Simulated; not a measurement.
# Y4I2Br2, a composed functional: a self-consistent calculation at fixed positions

Program: an electronic-structure code (development build), plane waves with its own PAW datasets. The cell is a known structure type with other elements put in, at an estimated volume. It was generated, and needn't be a real material.

## Input

Lengths are in Å, energies in eV and positions fractional. Keys for the starting density, mixing and convergence are left out.

```yaml
crystal:
  lattice:
    - [4.608528, 0.0, 0.0]
    - [0.0, 7.855101, 0.0]
    - [0.0, -2.692667, 7.508311]
  atoms:
    - { symbol: "Y", position: [0.02037, 0.76842, 0.25537] }
    - { symbol: "Y", position: [0.52121, 0.76797, 0.75364] }
    - { symbol: "Y", position: [0.02121, 0.23203, 0.74636] }
    - { symbol: "Y", position: [0.52037, 0.23158, 0.24463] }
    - { symbol: I, position: [0.52013, 0.50073, 0.00034] }
    - { symbol: I, position: [0.02013, 0.49927, 0.49966] }
    - { symbol: Br, position: [0.02162, 0.99945, 0.99954] }
    - { symbol: Br, position: [0.52162, 0.00055, 0.50046] }
kpoints:
  mp_grid: { grid: [4, 3, 3], shift: [0.5, 0.0, 0.0] }
magnetization:
  spin_polarized: false
scf:
  occupations: { method: fermi_dirac }
  lower_state_search: "off"
hamiltonian:
  pseudopotentials: { kind: paw }
  xc: { exchange: r2scan, correlation: pbe }
basis:
  ecutwfc: 500
```

## Result

- Free energy: -36081.3363 eV per cell, -4510.1670 eV per atom (its zero depends on the PAW datasets)
- Energy extrapolated to zero smearing: -36081.1900 eV per cell
- Valence electrons: 92
- k-points at the start of the run: 10
- Spin: not polarised

Electrons near each atom are the smooth valence density's integral over a sphere (radii in Å: Y 1.40, I 1.40, Br 1.40). The spheres may overlap, only waves up to 11 Å⁻¹ are summed, and the values aren't ionic charges.

| Atom | Electrons |
|---|---|
| Y 1 | 8.75 |
| Y 2 | 8.75 |
| Y 3 | 8.75 |
| Y 4 | 8.75 |
| I 5 | 15.11 |
| I 6 | 15.11 |
| Br 7 | 6.13 |
| Br 8 | 6.13 |

Long-wave Fourier components of the smooth valence density, as its integral over the cell times exp(-iG·r), in electrons:

| h k l | d, Å | Re | Im |
|---|---|---|---|
| 0 0 1 | 7.508 | 0.00 | -0.02 |
| 0 1 0 | 7.394 | -14.3 | 0.00 |
| 0 1 -1 | 6.473 | 0.00 | -0.07 |
| 0 1 1 | 4.555 | 0.00 | 0.03 |
| 1 0 1 | 3.928 | -16.9 | 2.08 |
| 1 0 -1 | 3.928 | -16.9 | 2.08 |
| 0 1 -2 | 3.925 | -17.8 | 0.00 |
| 1 1 0 | 3.911 | -0.08 | -0.08 |
| 1 -1 0 | 3.911 | 0.08 | 0.08 |
| 0 2 -1 | 3.876 | 0.00 | -0.15 |
| 1 1 -1 | 3.754 | 5.87 | -0.71 |
| 1 -1 1 | 3.754 | 5.87 | -0.71 |
| 0 0 2 | 3.754 | 5.90 | 0.00 |
| 0 2 0 | 3.697 | 6.63 | 0.00 |

This state isn't known to be the ground state.
